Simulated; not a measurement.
# As2CaZn2, r2SCAN: a self-consistent calculation at fixed positions

Program: an electronic-structure code (development build), plane waves with its own PAW datasets. The cell is strained, with displaced atoms. It was generated, and needn't be a real material.

## Input

Lengths are in Å, energies in eV and positions fractional. Keys for the starting density, mixing and convergence are left out.

```yaml
crystal:
  lattice:
    - [4.196337, -0.01076, -0.000637]
    - [-2.107487, 3.64747, -0.006476]
    - [-0.001072, -0.013214, 7.047465]
  atoms:
    - { symbol: As, position: [0.405179, 0.693728, 0.229606] }
    - { symbol: As, position: [0.68986, 0.387145, 0.71521] }
    - { symbol: Ca, position: [0.943211, 0.924853, 0.025869] }
    - { symbol: Zn, position: [0.315461, 0.61277, 0.608935] }
    - { symbol: Zn, position: [0.707332, 0.363091, 0.332636] }
kpoints:
  mp_grid: { grid: [5, 5, 3], shift: [0.0, 0.5, 0.5] }
magnetization:
  spin_polarized: false
scf:
  occupations: { method: methfessel_paxton, width: 0.0909 }
  lower_state_search: "off"
hamiltonian:
  pseudopotentials: { kind: paw }
  xc: r2scan
basis:
  ecutwfc: 500
```

## Result

- Free energy: -18204.8663 eV per cell, -3640.9733 eV per atom (its zero depends on the PAW datasets)
- Energy extrapolated to zero smearing: -18204.8663 eV per cell
- Valence electrons: 64
- k-points at the start of the run: 38
- Spin: not polarised

Electrons near each atom are the smooth valence density's integral over a sphere (radii in Å: As 1.40, Ca 1.40, Zn 1.40). The spheres may overlap, only waves up to 11 Å⁻¹ are summed, and the values aren't ionic charges.

| Atom | Electrons |
|---|---|
| As 1 | 14.39 |
| As 2 | 14.23 |
| Ca 3 | 8.58 |
| Zn 4 | 11.29 |
| Zn 5 | 11.29 |

Long-wave Fourier components of the smooth valence density, as the integral over the cell of the density times exp(-iG·r), in electrons:

| h k l | d, Å | Re | Im |
|---|---|---|---|
| 0 0 1 | 7.047 | -6.77 | -4.14 |
| 1 -1 0 | 3.644 | -7.88 | 0.71 |
| 0 1 0 | 3.642 | -19.8 | 5.31 |
| 1 0 0 | 3.628 | -13.7 | 6.92 |
| 0 0 2 | 3.524 | -17.7 | -10.7 |
| 0 1 -1 | 3.240 | 6.74 | 8.68 |
| 1 -1 1 | 3.239 | 19.0 | 0.78 |
| 1 -1 -1 | 3.235 | 2.25 | -0.85 |
| 0 1 1 | 3.231 | 22.1 | 0.07 |
| 1 0 -1 | 3.228 | 11.8 | -2.63 |
| 1 0 1 | 3.223 | 6.23 | 4.99 |
| 0 1 -2 | 2.537 | 4.31 | -0.51 |
| 1 -1 2 | 2.535 | 22.0 | 2.11 |
| 1 -1 -2 | 2.531 | -0.18 | 4.67 |

This state isn't known to be the ground state.
